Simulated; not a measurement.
# CH4, BLYP: a self-consistent calculation at fixed positions

Program: an electronic-structure code (development build), plane waves with its own PAW datasets. The system is an isolated atom, molecule or cluster in a periodic box.

## Input

Lengths are in Å, energies in eV and positions fractional. Keys for the starting density, mixing and convergence are left out.

```yaml
crystal:
  lattice:
    - [8.652648, 0.0, 0.0]
    - [0.0, 8.45718, 0.0]
    - [0.0, 0.0, 8.690365]
  atoms:
    - { symbol: C, position: [0.527818204, 0.505794419, 0.486951431] }
    - { symbol: H, position: [0.558453984, 0.583391598, 0.405429704] }
    - { symbol: H, position: [0.515570211, 0.562744659, 0.594570296] }
    - { symbol: H, position: [0.592802992, 0.416608402, 0.491405812] }
    - { symbol: H, position: [0.407197008, 0.456845839, 0.465309331] }
kpoints:
  mp_grid: { grid: [1, 1, 1], shift: [0.0, 0.0, 0.0] }
magnetization:
  spin_polarized: false
scf:
  occupations: { method: fermi_dirac }
  lower_state_search: "off"
hamiltonian:
  pseudopotentials: { kind: paw }
  xc: blyp
basis:
  ecutwfc: 420
```

## Result

- Free energy: -316.0079 eV per cell, -63.2016 eV per atom (its zero depends on the PAW datasets)
- Energy extrapolated to zero smearing: -316.0079 eV per cell
- Valence electrons: 8
- k-points at the start of the run: 1
- Spin: not polarised

Electrons near each atom are the smooth valence density's integral over a sphere (radii in Å: C 1.06, H 0.66). The spheres may overlap, only waves up to 11 Å⁻¹ are summed, and the values aren't ionic charges.

| Atom | Electrons |
|---|---|
| C 1 | 4.85 |
| H 2 | 0.99 |
| H 3 | 0.92 |
| H 4 | 1.09 |
| H 5 | 0.82 |

Long-wave Fourier components of the smooth valence density, as its integral over the cell times exp(-iG·r), in electrons:

| h k l | d, Å | Re | Im |
|---|---|---|---|
| 0 0 1 | 8.690 | -7.20 | -0.56 |
| 1 0 0 | 8.653 | -7.12 | 1.08 |
| 0 1 0 | 8.457 | -7.19 | 0.25 |
| 1 0 1 | 6.132 | 6.50 | -0.50 |
| 1 0 -1 | 6.132 | 6.32 | -1.43 |
| 0 1 1 | 6.061 | 6.48 | 0.38 |
| 0 1 -1 | 6.061 | 6.50 | -0.61 |
| 1 1 0 | 6.048 | 6.31 | -1.23 |
| 1 -1 0 | 6.048 | 6.51 | -0.63 |
| 1 1 1 | 4.964 | -5.78 | 0.68 |
| 1 1 -1 | 4.964 | -5.67 | 1.35 |
| 1 -1 1 | 4.964 | -5.93 | 0.17 |
| 1 -1 -1 | 4.964 | -5.77 | 1.13 |
| 0 0 2 | 4.345 | 5.28 | 0.94 |

This state isn't known to be the ground state.
